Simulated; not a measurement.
# HfFCl, r2SCAN: a self-consistent calculation at fixed positions

Program: an electronic-structure code (development build), plane waves with its own PAW datasets. The system is an isolated atom, molecule or cluster in a periodic box.

## Input

Lengths are in Å, energies in eV and positions fractional. Keys for the starting density, mixing and convergence are left out.

```yaml
crystal:
  lattice:
    - [9.823693, 0.0, 0.0]
    - [0.0, 9.286993, 0.0]
    - [0.0, 0.0, 9.567115]
  atoms:
    - { symbol: Hf, position: [0.505902269, 0.562389275, 0.381879079] }
    - { symbol: F, position: [0.371905048, 0.393397643, 0.394588053] }
    - { symbol: Cl, position: [0.628094952, 0.606602357, 0.618120921] }
kpoints:
  mp_grid: { grid: [1, 1, 1], shift: [0.0, 0.0, 0.0] }
magnetization:
  spin_polarized: false
scf:
  occupations: { method: methfessel_paxton, width: 0.1241 }
  lower_state_search: "off"
hamiltonian:
  pseudopotentials: { kind: paw }
  xc: r2scan
basis:
  ecutwfc: 500
```

## Result

- Free energy: -17625.8394 eV per cell, -5875.2798 eV per atom (its zero depends on the PAW datasets)
- Energy extrapolated to zero smearing: -17625.8394 eV per cell
- Valence electrons: 40
- k-points at the start of the run: 1
- Spin: not polarised

Electrons near each atom are the smooth valence density's integral over a sphere (radii in Å: Hf 1.40, F 0.96, Cl 1.28). The spheres may overlap, only waves up to 11 Å⁻¹ are summed, and the values aren't ionic charges.

| Atom | Electrons |
|---|---|
| Hf 1 | 23.53 |
| F 2 | 6.66 |
| Cl 3 | 6.14 |

Long-wave Fourier components of the smooth valence density, as its integral over the cell times exp(-iG·r), in electrons:

| h k l | d, Å | Re | Im |
|---|---|---|---|
| 1 0 0 | 9.824 | -33.9 | 0.68 |
| 0 0 1 | 9.567 | -28.4 | -16.2 |
| 0 1 0 | 9.287 | -33.1 | 9.03 |
| 1 0 1 | 6.854 | 18.6 | 15.6 |
| 1 0 -1 | 6.854 | 29.5 | -15.7 |
| 1 1 0 | 6.749 | 22.3 | -9.11 |
| 1 -1 0 | 6.749 | 34.6 | 8.07 |
| 0 1 1 | 6.664 | 24.3 | 8.41 |
| 0 1 -1 | 6.664 | 22.8 | -20.5 |
| 1 1 1 | 5.515 | -14.1 | -7.79 |
| 1 1 -1 | 5.515 | -17.5 | 19.5 |
| 1 -1 1 | 5.515 | -18.5 | -20.0 |
| 1 -1 -1 | 5.515 | -30.9 | 8.34 |
| 2 0 0 | 4.912 | 20.9 | -0.57 |

This state isn't known to be the ground state.
